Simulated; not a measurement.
# Hf4Si4Se4Ge, PBE: a self-consistent calculation at fixed positions

Program: an electronic-structure code (development build), plane waves with its own PAW datasets. The cell is a crystal's, with a point defect. It was generated, and needn't be a real material.

## Input

Lengths are in Å, energies in eV and positions fractional. Keys for the starting density, mixing and convergence are left out.

```yaml
crystal:
  lattice:
    - [7.246528, -0.022412, 0.165167]
    - [-0.011206, 3.662618, -0.007256]
    - [3.812546, -0.027837, 8.619994]
  atoms:
    - { symbol: Hf, position: [0.3797, 0.504831, 0.251782] }
    - { symbol: Hf, position: [0.866446, 0.470156, 0.258151] }
    - { symbol: Hf, position: [0.375588, 0.990077, 0.736067] }
    - { symbol: Hf, position: [0.892807, 0.007558, 0.733696] }
    - { symbol: Si, position: [0.009818, 0.033373, 0.984003] }
    - { symbol: Si, position: [0.486523, 0.994153, 0.015494] }
    - { symbol: Si, position: [0.24304, 0.511653, 0.000821] }
    - { symbol: Si, position: [0.756017, 0.493361, 0.002395] }
    - { symbol: Se, position: [0.206821, 0.508834, 0.610013] }
    - { symbol: Se, position: [0.688682, 0.498481, 0.604365] }
    - { symbol: Se, position: [0.063834, 0.991286, 0.384439] }
    - { symbol: Se, position: [0.553003, 0.003447, 0.39391] }
    - { symbol: Ge, position: [0.54632, 0.57156, 0.84679] }
kpoints:
  mp_grid: { grid: [3, 5, 2], shift: [0.5, 0.0, 0.0] }
magnetization:
  spin_polarized: false
scf:
  occupations: { method: fermi_dirac }
  lower_state_search: "off"
hamiltonian:
  pseudopotentials: { kind: paw }
  xc: pbe
basis:
  ecutwfc: 420
```

## Result

- Free energy: -91603.4053 eV per cell, -7046.4158 eV per atom (its zero depends on the PAW datasets)
- Energy extrapolated to zero smearing: -91603.3051 eV per cell
- Valence electrons: 198
- k-points at the start of the run: 16
- Spin: not polarised

Electrons near each atom are the smooth valence density's integral over a sphere (radii in Å: Hf 1.40, Si 1.40, Se 1.40, Ge 1.40). The spheres may overlap, only waves up to 11 Å⁻¹ are summed, and the values aren't ionic charges.

| Atom | Electrons |
|---|---|
| Hf 1 | 24.00 |
| Hf 2 | 23.93 |
| Hf 3 | 24.22 |
| Hf 4 | 23.96 |
| Si 5 | 3.56 |
| Si 6 | 3.92 |
| Si 7 | 3.94 |
| Si 8 | 3.59 |
| Se 9 | 15.22 |
| Se 10 | 15.54 |
| Se 11 | 15.17 |
| Se 12 | 15.20 |
| Ge 13 | 14.43 |

Long-wave Fourier components of the smooth valence density, as its integral over the cell times exp(-iG·r), in electrons:

| h k l | d, Å | Re | Im |
|---|---|---|---|
| 0 0 1 | 8.531 | -31.7 | 10.0 |
| 1 0 1 | 6.776 | -5.42 | -6.02 |
| 1 0 0 | 6.560 | -13.5 | 1.14 |
| 1 0 2 | 4.574 | -2.21 | -7.57 |
| 1 0 -1 | 4.378 | -5.36 | 8.41 |
| 0 0 2 | 4.265 | -67.5 | 5.60 |
| 0 1 0 | 3.663 | -9.31 | 2.65 |
| 2 0 1 | 3.620 | 9.78 | 5.13 |
| 2 0 2 | 3.388 | 4.39 | -35.2 |
| 0 1 -1 | 3.370 | -0.50 | -35.1 |
| 0 1 1 | 3.361 | -14.4 | 38.7 |
| 2 0 0 | 3.280 | 10.8 | 37.9 |
| 1 -1 1 | 3.232 | 5.15 | 12.5 |
| 1 1 1 | 3.212 | 7.27 | 1.17 |

This state isn't known to be the ground state.
